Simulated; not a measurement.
# Li2GeCu, a composed functional: a self-consistent calculation at fixed positions

Program: an electronic-structure code (development build), plane waves with its own PAW datasets. The cell is a known structure type with other elements put in, at an estimated volume. It was generated, and needn't be a real material.

## Input

Lengths are in Å, energies in eV and positions fractional. Keys for the starting density, mixing and convergence are left out.

```yaml
crystal:
  lattice:
    - [0.0, 3.043429, 3.043429]
    - [3.043429, 0.0, 3.043429]
    - [3.043429, 3.043429, 0.0]
  atoms:
    - { symbol: Li, position: [0.5, 0.5, 0.5] }
    - { symbol: Ge, position: [0.0, 0.0, 0.0] }
    - { symbol: Cu, position: [0.75, 0.75, 0.75] }
    - { symbol: Li, position: [0.25, 0.25, 0.25] }
kpoints:
  mp_grid: { grid: [5, 5, 5], shift: [0.0, 0.0, 0.0] }
magnetization:
  spin_polarized: false
scf:
  occupations: { method: fermi_dirac, width: 0.0346 }
  lower_state_search: "off"
hamiltonian:
  pseudopotentials: { kind: paw }
  xc: { exchange: r2scan, correlation: pbesol }
basis:
  ecutwfc: 500
```

## Result

- Free energy: -11356.5052 eV per cell, -2839.1263 eV per atom (its zero depends on the PAW datasets)
- Energy extrapolated to zero smearing: -11356.5021 eV per cell
- Valence electrons: 39
- k-points at the start of the run: 10
- Spin: not polarised

Electrons near each atom are the smooth valence density's integral over a sphere (radii in Å: Li 1.40, Ge 1.40, Cu 1.40). The spheres may overlap, only waves up to 11 Å⁻¹ are summed, and the values aren't ionic charges.

| Atom | Electrons |
|---|---|
| Li 1 | 2.80 |
| Ge 2 | 12.99 |
| Cu 3 | 18.51 |
| Li 4 | 2.89 |

Long-wave Fourier components of the smooth valence density, as its integral over the cell times exp(-iG·r), in electrons:

| h k l | d, Å | Re | Im |
|---|---|---|---|
| 0 0 1 | 3.514 | 8.55 | 13.5 |
| 0 1 0 | 3.514 | 8.55 | 13.5 |
| 1 0 0 | 3.514 | 8.55 | 13.5 |
| 1 1 1 | 3.514 | 8.55 | -13.5 |
| 0 1 1 | 3.043 | -4.92 | 0.00 |
| 1 0 1 | 3.043 | -4.92 | 0.00 |
| 1 1 0 | 3.043 | -4.92 | 0.00 |
| 0 1 -1 | 2.152 | 22.7 | 0.00 |
| 1 0 -1 | 2.152 | 22.7 | 0.00 |
| 1 1 2 | 2.152 | 22.7 | 0.00 |
| 1 2 1 | 2.152 | 22.7 | 0.00 |
| 1 -1 0 | 2.152 | 22.7 | 0.00 |
| 2 1 1 | 2.152 | 22.7 | 0.00 |
| 0 1 2 | 1.835 | 5.31 | -9.16 |

This state isn't known to be the ground state.
